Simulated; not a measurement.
# NiMn3N, a composed functional: a self-consistent calculation at fixed positions

Program: an electronic-structure code (development build), plane waves with its own PAW datasets. The cell is strained, with displaced atoms. It was generated, and needn't be a real material.

## Input

Lengths are in Å, energies in eV and positions fractional. Keys for the starting density, mixing and convergence are left out.

```yaml
crystal:
  lattice:
    - [3.932121, -0.007865, 0.01251]
    - [-0.007865, 3.933175, 0.015806]
    - [0.01251, 0.015806, 3.947958]
  atoms:
    - { symbol: Ni, position: [0.997804, 0.000517, 0.00301], spin: 2.0 }
    - { symbol: Mn, position: [0.004096, 0.476624, 0.501048], spin: 4.5 }
    - { symbol: Mn, position: [0.510529, 0.007105, 0.515412], spin: -4.5 }
    - { symbol: Mn, position: [0.475931, 0.487116, 0.998635], spin: -4.5 }
    - { symbol: "N", position: [0.483897, 0.502967, 0.498898], spin: 0.0 }
kpoints:
  mp_grid: { grid: [5, 5, 5], shift: [0, 0, 0] }
magnetization:
  spin_polarized: true
scf:
  occupations: { method: fermi_dirac }
hamiltonian:
  pseudopotentials: { kind: paw }
  xc: { exchange: pbesol, correlation: pbesol, exx: { coeff: 0.333 } }
basis:
  ecutwfc: 420
```

## Result

- Free energy: -17836.2562 eV per cell, -3567.2512 eV per atom (its zero depends on the PAW datasets)
- Energy extrapolated to zero smearing: -17836.2532 eV per cell
- Valence electrons: 68
- k-points at the start of the run: 63
- Spin: collinear
- Total spin moment of the cell: about -4.7 μB

Electrons near each atom are the smooth valence density's integral over a sphere (radii in Å: Ni 1.38, Mn 1.40, N 1.02). The spheres may overlap, only waves up to 11 Å⁻¹ are summed, and the values aren't ionic charges. The spin moments are the program's own, from other spheres that don't overlap.

| Atom | Electrons | Spin moment, μB |
|---|---|---|
| Ni 1 | 17.51 | -0.90 |
| Mn 2 | 14.76 | 3.49 |
| Mn 3 | 14.71 | -3.54 |
| Mn 4 | 14.70 | -3.56 |
| N 5 | 5.25 | 0.06 |

Long-wave Fourier components of the smooth valence density, as the integral over the cell of the density times exp(-iG·r), in electrons:

| h k l | d, Å | Re | Im |
|---|---|---|---|
| 0 0 1 | 3.948 | -0.62 | 1.02 |
| 0 1 0 | 3.933 | -0.51 | -3.22 |
| 1 0 0 | 3.932 | -0.44 | -1.51 |
| 0 1 1 | 2.798 | 6.48 | 1.57 |
| 1 0 1 | 2.795 | 6.47 | -2.57 |
| 1 -1 0 | 2.786 | 6.57 | 3.23 |
| 1 0 -1 | 2.777 | 6.54 | -0.18 |
| 0 1 -1 | 2.775 | 6.33 | 0.39 |
| 1 1 0 | 2.775 | 6.32 | 2.57 |
| 1 1 1 | 2.281 | 33.9 | 0.90 |
| 1 -1 -1 | 2.278 | 34.2 | -0.12 |
| 1 -1 1 | 2.275 | 34.1 | -2.19 |
| 1 1 -1 | 2.260 | 33.9 | 2.95 |
| 0 0 2 | 1.974 | 34.6 | -1.76 |

This state isn't known to be the ground state.
